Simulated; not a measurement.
# Ag4In2Li2, a composed functional: a self-consistent calculation at fixed positions

Program: an electronic-structure code (development build), plane waves with its own PAW datasets. The cell is a known structure type with other elements put in, at an estimated volume, with no exact symmetry. It was generated, and needn't be a real material.

## Input

Lengths are in Å, energies in eV and positions fractional. Keys for the starting density, mixing and convergence are left out.

```yaml
crystal:
  lattice:
    - [-3.21768096, 6.50524061, 3.24473503]
    - [3.21161606, 0.01264279, 3.21338453]
    - [3.22904531, 3.26069521, -0.00478646]
  atoms:
    - { symbol: Ag, position: [0.13971, 0.402162, 0.208258] }
    - { symbol: Ag, position: [0.636869, 0.886708, 0.259937] }
    - { symbol: Ag, position: [0.394879, 0.14695, 0.743254] }
    - { symbol: Ag, position: [0.871537, 0.654675, 0.716937] }
    - { symbol: In, position: [0.976937, 0.966118, 0.035768] }
    - { symbol: In, position: [0.494136, 0.526444, 0.005395] }
    - { symbol: Li, position: [0.240837, 0.789236, 0.509917] }
    - { symbol: Li, position: [0.75412, 0.279226, 0.454713] }
kpoints:
  mp_grid: { grid: [3, 5, 5], shift: [0.0, 0.0, 0.0] }
magnetization:
  spin_polarized: false
scf:
  occupations: { method: fermi_dirac }
  lower_state_search: "off"
hamiltonian:
  pseudopotentials: { kind: paw }
  xc:
    exchange: { pbe: { weight: 1.0, kappa: 0.798, mu: 0.1633 } }
    correlation: pbesol
basis:
  ecutwfc: 420
```

## Result

- Free energy: -41748.4642 eV per cell, -5218.5580 eV per atom (its zero depends on the PAW datasets)
- Energy extrapolated to zero smearing: -41748.4233 eV per cell
- Valence electrons: 108
- k-points at the start of the run: 38
- Spin: not polarised

Electrons near each atom are the smooth valence density's integral over a sphere (radii in Å: Ag 1.40, In 1.40, Li 1.40). The spheres may overlap, only waves up to 11 Å⁻¹ are summed, and the values aren't ionic charges.

| Atom | Electrons |
|---|---|
| Ag 1 | 18.14 |
| Ag 2 | 18.20 |
| Ag 3 | 18.13 |
| Ag 4 | 18.19 |
| In 5 | 11.68 |
| In 6 | 11.66 |
| Li 7 | 2.80 |
| Li 8 | 2.89 |

Long-wave Fourier components of the smooth valence density, as the integral over the cell of the density times exp(-iG·r), in electrons:

| h k l | d, Å | Re | Im |
|---|---|---|---|
| 1 0 0 | 7.479 | -1.87 | 2.98 |
| 1 0 1 | 3.921 | 0.79 | -7.34 |
| 0 1 1 | 3.888 | -1.95 | -1.75 |
| 0 1 0 | 3.879 | -0.25 | 4.96 |
| 0 0 1 | 3.742 | 12.8 | -2.57 |
| 2 0 0 | 3.740 | 11.4 | 3.03 |
| 1 1 1 | 3.735 | 14.0 | 0.14 |
| 1 -1 0 | 3.715 | 15.6 | 0.49 |
| 2 0 1 | 3.253 | -32.3 | 2.63 |
| 1 1 0 | 3.224 | -32.5 | 12.1 |
| 1 -1 -1 | 3.222 | -33.3 | 5.62 |
| 2 1 1 | 2.975 | 2.96 | 8.04 |
| 1 0 -1 | 2.968 | 0.94 | -1.42 |
| 2 -1 0 | 2.959 | 2.08 | 2.46 |

This state isn't known to be the ground state.
